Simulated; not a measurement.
# InGeS4Li2, PBE: a self-consistent calculation at fixed positions

Program: an electronic-structure code (development build), plane waves with its own PAW datasets. The cell is a known structure type with other elements put in, then strained and with its atoms displaced. It was generated, and needn't be a real material.

## Input

Lengths are in Å, energies in eV and positions fractional. Keys for the starting density, mixing and convergence are left out.

```yaml
crystal:
  lattice:
    - [-3.189128, 3.206275, 3.80669]
    - [3.186304, -3.182815, 3.784599]
    - [3.167502, 3.161189, -3.786973]
  atoms:
    - { symbol: In, position: [0.00486, 0.020091, 0.009825] }
    - { symbol: Ge, position: [0.469995, 0.490678, 0.994342] }
    - { symbol: S, position: [0.460084, 0.44416, 0.611506] }
    - { symbol: S, position: [0.511537, 0.120982, 0.982128] }
    - { symbol: S, position: [0.854517, 0.834187, 0.370423] }
    - { symbol: S, position: [0.1379, 0.536033, 0.024029] }
    - { symbol: Li, position: [0.749608, 0.29084, 0.530975] }
    - { symbol: Li, position: [0.25432, 0.76871, 0.502059] }
kpoints:
  mp_grid: { grid: [4, 4, 4], shift: [0.5, 0.0, 0.0] }
magnetization:
  spin_polarized: false
scf:
  occupations: { method: methfessel_paxton, width: 0.0997 }
  lower_state_search: "off"
hamiltonian:
  pseudopotentials: { kind: paw }
  xc: pbe
basis:
  ecutwfc: 420
```

## Result

- Free energy: -13915.4980 eV per cell, -1739.4372 eV per atom (its zero depends on the PAW datasets)
- Energy extrapolated to zero smearing: -13915.4977 eV per cell
- Valence electrons: 57
- k-points at the start of the run: 32
- Spin: not polarised

Electrons near each atom are the smooth valence density's integral over a sphere (radii in Å: In 1.40, Ge 1.40, S 1.32, Li 1.40). The spheres may overlap, only waves up to 11 Å⁻¹ are summed, and the values aren't ionic charges.

| Atom | Electrons |
|---|---|
| In 1 | 11.18 |
| Ge 2 | 13.75 |
| S 3 | 5.48 |
| S 4 | 5.40 |
| S 5 | 5.40 |
| S 6 | 5.51 |
| Li 7 | 2.96 |
| Li 8 | 3.15 |

Long-wave Fourier components of the smooth valence density, as its integral over the cell times exp(-iG·r), in electrons:

| h k l | d, Å | Re | Im |
|---|---|---|---|
| 1 0 0 | 4.893 | -4.61 | -3.16 |
| 1 0 -1 | 4.874 | -3.81 | -0.32 |
| 0 1 0 | 4.871 | -4.97 | -1.64 |
| 0 1 -1 | 4.864 | -5.40 | -1.16 |
| 1 -1 0 | 4.513 | 18.4 | 0.48 |
| 0 0 1 | 4.482 | 18.9 | -0.23 |
| 1 1 -1 | 3.796 | 8.40 | 0.84 |
| 1 -1 1 | 3.184 | 13.1 | 2.41 |
| 1 -1 -1 | 3.177 | 12.1 | 3.68 |
| 2 0 -1 | 2.912 | 20.0 | -4.28 |
| 1 1 0 | 2.902 | 18.2 | 8.33 |
| 0 2 -1 | 2.898 | 21.2 | -9.71 |
| 1 1 -2 | 2.891 | 18.5 | 8.53 |
| 2 -1 0 | 2.677 | -0.40 | 2.36 |

This state isn't known to be the ground state.
